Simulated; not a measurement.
# Ru2C2B2, a composed functional: a self-consistent calculation at fixed positions

Program: an electronic-structure code (development build), plane waves with its own PAW datasets. The cell is a known structure type with other elements put in, then strained and with its atoms displaced. It was generated, and needn't be a real material.

## Input

Lengths are in Å, energies in eV and positions fractional. Keys for the starting density, mixing and convergence are left out.

```yaml
crystal:
  lattice:
    - [0.003654, 3.293139, 0.001941]
    - [3.311067, 0.003654, 0.010374]
    - [1.643403, 1.645785, -4.438677]
  atoms:
    - { symbol: Ru, position: [0.752317, 0.245764, 0.502479] }
    - { symbol: Ru, position: [0.252565, 0.747856, 0.499867] }
    - { symbol: C, position: [0.001962, 0.007849, 0.995754] }
    - { symbol: B, position: [0.136486, 0.143292, 0.718278] }
    - { symbol: B, position: [0.863395, 0.857038, 0.285114] }
    - { symbol: C, position: [0.490813, 0.494387, 0.006037] }
kpoints:
  mp_grid: { grid: [6, 6, 4], shift: [0.5, 0.5, 0.5] }
magnetization:
  spin_polarized: false
scf:
  occupations: { method: fermi_dirac, width: 0.1004 }
  lower_state_search: "off"
hamiltonian:
  pseudopotentials: { kind: paw }
  xc: { exchange: { rpw86: 0.6, pbe: 0.4 }, correlation: pbe }
basis:
  ecutwfc: 420
```

## Result

- Free energy: -12612.4489 eV per cell, -2102.0748 eV per atom (its zero depends on the PAW datasets)
- Energy extrapolated to zero smearing: -12612.3888 eV per cell
- Valence electrons: 46
- k-points at the start of the run: 72
- Spin: not polarised

Electrons near each atom are the smooth valence density's integral over a sphere (radii in Å: Ru 1.40, C 1.06, B 1.15). The spheres may overlap, only waves up to 11 Å⁻¹ are summed, and the values aren't ionic charges.

| Atom | Electrons |
|---|---|
| Ru 1 | 16.92 |
| Ru 2 | 16.92 |
| C 3 | 4.64 |
| B 4 | 5.28 |
| B 5 | 5.16 |
| C 6 | 3.21 |

Long-wave Fourier components of the smooth valence density, as its integral over the cell times exp(-iG·r), in electrons:

| h k l | d, Å | Re | Im |
|---|---|---|---|
| 0 0 1 | 4.445 | -19.8 | 0.17 |
| 0 1 0 | 3.109 | 2.29 | -0.20 |
| 0 1 1 | 3.096 | 2.23 | -0.06 |
| 1 0 0 | 3.089 | 2.25 | -0.16 |
| 1 0 1 | 3.087 | 1.93 | -0.01 |
| 1 1 1 | 2.337 | -9.41 | 0.04 |
| 1 -1 0 | 2.332 | -9.37 | 0.63 |
| 0 0 2 | 2.222 | 15.1 | -0.17 |
| 0 1 -1 | 2.215 | -1.64 | -0.25 |
| 1 0 -1 | 2.204 | -1.25 | -0.23 |
| 1 0 2 | 2.201 | -1.21 | 0.13 |
| 0 1 2 | 2.201 | -1.53 | 0.12 |
| 1 1 0 | 2.073 | 14.7 | 0.06 |
| 1 -1 1 | 2.068 | 14.5 | -0.44 |

This state isn't known to be the ground state.
